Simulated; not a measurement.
# H2Sn2V2Ca2, PBE: a self-consistent calculation at fixed positions

Program: an electronic-structure code (development build), plane waves with its own PAW datasets. The cell is a known structure type with other elements put in, at an estimated volume. It was generated, and needn't be a real material.

## Input

Lengths are in Å, energies in eV and positions fractional. Keys for the starting density, mixing and convergence are left out.

```yaml
crystal:
  lattice:
    - [2.12691401, 3.68391828, 0.0]
    - [-2.12691401, 3.68391828, 0.0]
    - [0.0, 0.0, 9.6381421]
  atoms:
    - { symbol: H, position: [0.6667, 0.6666, 0.482] }
    - { symbol: H, position: [0.6667, 0.6666, 0.982] }
    - { symbol: Sn, position: [0.3333, 0.3334, 0.22325] }
    - { symbol: Sn, position: [0.3333, 0.3334, 0.72325] }
    - { symbol: V, position: [0.6667, 0.6666, 0.3082] }
    - { symbol: V, position: [0.6667, 0.6666, 0.8082] }
    - { symbol: Ca, position: [0.0, 0.0, 0.0] }
    - { symbol: Ca, position: [0.0, 0.0, 0.5] }
kpoints:
  mp_grid: { grid: [5, 5, 2], shift: [0.0, 0.0, 0.5] }
magnetization:
  spin_polarized: false
scf:
  occupations: { method: methfessel_paxton, width: 0.1927 }
hamiltonian:
  pseudopotentials: { kind: paw }
  xc: pbe
basis:
  ecutwfc: 420
```

## Result

- Free energy: -21537.3902 eV per cell, -2692.1738 eV per atom (its zero depends on the PAW datasets)
- Energy extrapolated to zero smearing: -21537.3851 eV per cell
- Valence electrons: 76
- k-points at the start of the run: 15
- Spin: not polarised

Electrons near each atom are the smooth valence density's integral over a sphere (radii in Å: H 0.66, Sn 1.40, V 1.40, Ca 1.40). The spheres may overlap, only waves up to 11 Å⁻¹ are summed, and the values aren't ionic charges.

| Atom | Electrons |
|---|---|
| H 1 | 0.70 |
| H 2 | 0.70 |
| Sn 3 | 12.53 |
| Sn 4 | 12.53 |
| V 5 | 12.25 |
| V 6 | 12.25 |
| Ca 7 | 8.47 |
| Ca 8 | 8.47 |

Long-wave Fourier components of the smooth valence density, as its integral over the cell times exp(-iG·r), in electrons:

| h k l | d, Å | Re | Im |
|---|---|---|---|
| 0 0 2 | 4.819 | -20.0 | 7.43 |
| 0 1 0 | 3.684 | -6.81 | 1.26 |
| 1 0 0 | 3.684 | -6.79 | 1.26 |
| 1 1 0 | 3.684 | -6.79 | -1.26 |
| 0 1 2 | 2.927 | 9.55 | 0.77 |
| 0 1 -2 | 2.927 | 38.1 | 6.79 |
| 1 0 2 | 2.927 | 9.53 | 0.77 |
| 1 0 -2 | 2.927 | 38.1 | 6.79 |
| 1 1 2 | 2.927 | 38.1 | -6.79 |
| 1 1 -2 | 2.927 | 9.53 | -0.77 |
| 0 0 4 | 2.409 | 22.0 | -4.91 |
| 1 2 0 | 2.127 | 32.4 | 0.00 |
| 1 -1 0 | 2.127 | 32.4 | 0.00 |
| 2 1 0 | 2.127 | 32.4 | 0.00 |

This state isn't known to be the ground state.
